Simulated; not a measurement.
# Cl6Cs2RbTb, PBE +U: a self-consistent calculation at fixed positions

Program: an electronic-structure code (development build), plane waves with its own PAW datasets. The cell is a known structure type with other elements put in, at an estimated volume. It was generated, and needn't be a real material.

## Input

Lengths are in Å, energies in eV and positions fractional. Keys for the starting density, mixing and convergence are left out.

```yaml
crystal:
  lattice:
    - [0.0, 5.5014377, 5.5014377]
    - [5.5014377, 0.0, 5.5014377]
    - [5.5014377, 5.5014377, 0.0]
  atoms:
    - { symbol: Cl, position: [0.75, 0.25, 0.25] }
    - { symbol: Cl, position: [0.25, 0.75, 0.25] }
    - { symbol: Cl, position: [0.25, 0.75, 0.75] }
    - { symbol: Cl, position: [0.75, 0.25, 0.75] }
    - { symbol: Cl, position: [0.25, 0.25, 0.75] }
    - { symbol: Cl, position: [0.75, 0.75, 0.25] }
    - { symbol: Cs, position: [0.25, 0.25, 0.25] }
    - { symbol: Cs, position: [0.75, 0.75, 0.75] }
    - { symbol: Rb, position: [0.5, 0.5, 0.5] }
    - { symbol: Tb, position: [0.0, 0.0, 0.0] }
kpoints:
  mp_grid: { grid: [3, 3, 3], shift: [0.0, 0.0, 0.0] }
magnetization:
  spin_polarized: true
scf:
  occupations: { method: fermi_dirac }
hamiltonian:
  pseudopotentials: { kind: paw }
  xc: pbe
  hubbard:
    projectors: all-electron-ortho-atomic
    sites: [{ species: Tb, l: f, u: 7.06, j: 0.44 }]
basis:
  ecutwfc: 420
```

## Result

- Free energy: -31049.1958 eV per cell, -3104.9196 eV per atom (its zero depends on the PAW datasets)
- Energy extrapolated to zero smearing: -31049.1958 eV per cell
- Valence electrons: 88
- k-points at the start of the run: 4
- Spin: collinear
- Total spin moment of the cell: about 6.0 μB

Electrons near each atom are the smooth valence density's integral over a sphere (radii in Å: Cl 1.28, Cs 1.40, Rb 1.40, Tb 1.40). The spheres may overlap, only waves up to 11 Å⁻¹ are summed, and the values aren't ionic charges. The spin moments are the program's own, from other spheres that don't overlap.

| Atom | Electrons | Spin moment, μB |
|---|---|---|
| Cl 1 | 6.25 | -0.01 |
| Cl 2 | 6.25 | -0.01 |
| Cl 3 | 6.25 | -0.01 |
| Cl 4 | 6.25 | -0.01 |
| Cl 5 | 6.25 | -0.01 |
| Cl 6 | 6.25 | -0.01 |
| Cs 7 | 6.67 | 0.00 |
| Cs 8 | 6.67 | 0.00 |
| Rb 9 | 7.67 | 0.00 |
| Tb 10 | 16.52 | 5.98 |

Eigenvalues of the Hubbard occupation matrices (spin up; spin down):

- Tb 10 4f: 1.00 1.00 1.00 1.00 1.00 1.00 1.00; 0.00 0.00 0.00 0.01 0.01 0.01 1.00

Long-wave Fourier components of the smooth valence density, as its integral over the cell times exp(-iG·r), in electrons:

| h k l | d, Å | Re | Im |
|---|---|---|---|
| 0 0 1 | 6.353 | 8.99 | 0.00 |
| 0 1 0 | 6.353 | 8.99 | 0.00 |
| 1 0 0 | 6.353 | 8.99 | 0.00 |
| 1 1 1 | 6.353 | 8.99 | 0.00 |
| 0 1 1 | 5.501 | 21.8 | 0.00 |
| 1 0 1 | 5.501 | 21.8 | 0.00 |
| 1 1 0 | 5.501 | 21.8 | 0.00 |
| 0 1 -1 | 3.890 | 18.5 | 0.00 |
| 1 0 -1 | 3.890 | 18.5 | 0.00 |
| 1 1 2 | 3.890 | 18.5 | 0.00 |
| 1 2 1 | 3.890 | 18.5 | 0.00 |
| 1 -1 0 | 3.890 | 18.5 | 0.00 |
| 2 1 1 | 3.890 | 18.5 | 0.00 |
| 0 1 2 | 3.317 | 7.51 | 0.00 |

This state isn't known to be the ground state. An open f shell has many self-consistent states, and a run often ends in a higher one.
